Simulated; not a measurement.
# Ta3B4, r2SCAN: a self-consistent calculation at fixed positions

Program: an electronic-structure code (development build), plane waves with its own PAW datasets. The cell is strained, with displaced atoms. It was generated, and needn't be a real material.

## Input

Lengths are in Å, energies in eV and positions fractional. Keys for the starting density, mixing and convergence are left out.

```yaml
crystal:
  lattice:
    - [-0.028748, 0.057059, 3.24703]
    - [3.384991, -0.028401, -0.030217]
    - [1.646441, 7.162936, -1.511016]
  atoms:
    - { symbol: Ta, position: [0.482049, 0.953188, 0.023892] }
    - { symbol: B, position: [0.401747, 0.602583, 0.765518] }
    - { symbol: B, position: [0.683814, 0.31824, 0.276341] }
    - { symbol: Ta, position: [0.201142, 0.879518, 0.3506] }
    - { symbol: Ta, position: [0.775933, 0.157474, 0.639088] }
    - { symbol: B, position: [0.946547, 0.564621, 0.893349] }
    - { symbol: B, position: [0.041908, 0.418349, 0.134351] }
kpoints:
  mp_grid: { grid: [6, 5, 3], shift: [0.0, 0.0, 0.5] }
magnetization:
  spin_polarized: false
scf:
  occupations: { method: fermi_dirac }
  lower_state_search: "off"
hamiltonian:
  pseudopotentials: { kind: paw }
  xc: r2scan
basis:
  ecutwfc: 500
```

## Result

- Free energy: -30462.6713 eV per cell, -4351.8102 eV per atom (its zero depends on the PAW datasets)
- Energy extrapolated to zero smearing: -30462.6400 eV per cell
- Valence electrons: 51
- k-points at the start of the run: 46
- Spin: not polarised

Electrons near each atom are the smooth valence density's integral over a sphere (radii in Å: Ta 1.40, B 1.15). The spheres may overlap, only waves up to 11 Å⁻¹ are summed, and the values aren't ionic charges.

| Atom | Electrons |
|---|---|
| Ta 1 | 11.46 |
| B 2 | 3.03 |
| B 3 | 3.28 |
| Ta 4 | 11.59 |
| Ta 5 | 11.19 |
| B 6 | 3.26 |
| B 7 | 3.48 |

Long-wave Fourier components of the smooth valence density, as the integral over the cell of the density times exp(-iG·r), in electrons:

| h k l | d, Å | Re | Im |
|---|---|---|---|
| 0 0 1 | 7.202 | 0.79 | -2.50 |
| 0 0 2 | 3.601 | 0.50 | -1.71 |
| 0 1 0 | 3.307 | 11.7 | 0.39 |
| 0 1 1 | 3.283 | 4.73 | 0.57 |
| 1 0 0 | 3.190 | -2.68 | 0.00 |
| 1 0 -1 | 3.142 | 2.41 | -0.75 |
| 0 1 -1 | 2.788 | -5.44 | 5.09 |
| 0 1 2 | 2.745 | -4.22 | 0.74 |
| 1 0 1 | 2.733 | -13.4 | -1.76 |
| 1 0 -2 | 2.646 | -13.8 | -2.17 |
| 0 0 3 | 2.401 | 12.0 | -0.98 |
| 1 -1 -1 | 2.363 | 4.29 | 0.76 |
| 1 1 0 | 2.322 | 3.84 | -2.44 |
| 1 -1 0 | 2.270 | -10.9 | -0.01 |

This state isn't known to be the ground state.
